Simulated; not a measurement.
# Ba2I2P2, r2SCAN: a self-consistent calculation at fixed positions

Program: an electronic-structure code (development build), plane waves with its own PAW datasets. The cell is a known structure type with other elements put in, then strained and with its atoms displaced. It was generated, and needn't be a real material.

## Input

Lengths are in Å, energies in eV and positions fractional. Keys for the starting density, mixing and convergence are left out.

```yaml
crystal:
  lattice:
    - [4.74945, 0.018046, 0.016654]
    - [0.018046, 4.710504, -0.029972]
    - [0.027489, -0.049472, 7.81184]
  atoms:
    - { symbol: Ba, position: [0.201599, 0.201061, 0.17037] }
    - { symbol: Ba, position: [0.72648, 0.735683, 0.857868] }
    - { symbol: I, position: [0.274953, 0.217524, 0.620238] }
    - { symbol: I, position: [0.809642, 0.739117, 0.367769] }
    - { symbol: P, position: [0.760623, 0.277891, 0.99936] }
    - { symbol: P, position: [0.246856, 0.75626, 0.998662] }
kpoints:
  mp_grid: { grid: [4, 4, 3], shift: [0.5, 0.0, 0.0] }
magnetization:
  spin_polarized: false
scf:
  occupations: { method: fermi_dirac }
  lower_state_search: "off"
hamiltonian:
  pseudopotentials: { kind: paw }
  xc: r2scan
basis:
  ecutwfc: 500
```

## Result

- Free energy: -28502.3197 eV per cell, -4750.3866 eV per atom (its zero depends on the PAW datasets)
- Energy extrapolated to zero smearing: -28502.2388 eV per cell
- Valence electrons: 64
- k-points at the start of the run: 24
- Spin: not polarised

Electrons near each atom are the smooth valence density's integral over a sphere (radii in Å: Ba 1.40, I 1.40, P 1.39). The spheres may overlap, only waves up to 11 Å⁻¹ are summed, and the values aren't ionic charges.

| Atom | Electrons |
|---|---|
| Ba 1 | 7.70 |
| Ba 2 | 7.76 |
| I 3 | 15.08 |
| I 4 | 15.09 |
| P 5 | 4.66 |
| P 6 | 4.65 |

Long-wave Fourier components of the smooth valence density, as its integral over the cell times exp(-iG·r), in electrons:

| h k l | d, Å | Re | Im |
|---|---|---|---|
| 0 0 1 | 7.811 | -3.98 | -1.57 |
| 1 0 0 | 4.749 | 4.09 | -0.60 |
| 0 1 0 | 4.710 | 2.68 | 0.52 |
| 1 0 1 | 4.071 | 7.45 | -4.70 |
| 0 1 -1 | 4.056 | -10.3 | 0.85 |
| 1 0 -1 | 4.045 | -9.69 | 8.75 |
| 0 1 1 | 4.011 | 7.91 | 2.07 |
| 0 0 2 | 3.906 | 1.44 | 0.73 |
| 1 1 0 | 3.357 | -24.7 | -1.13 |
| 1 -1 0 | 3.332 | 24.0 | -8.74 |
| 1 1 -1 | 3.089 | 12.8 | -3.91 |
| 1 -1 1 | 3.080 | -14.0 | 4.79 |
| 1 1 1 | 3.080 | 15.7 | -3.70 |
| 1 -1 -1 | 3.049 | -12.0 | 6.05 |

This state isn't known to be the ground state.
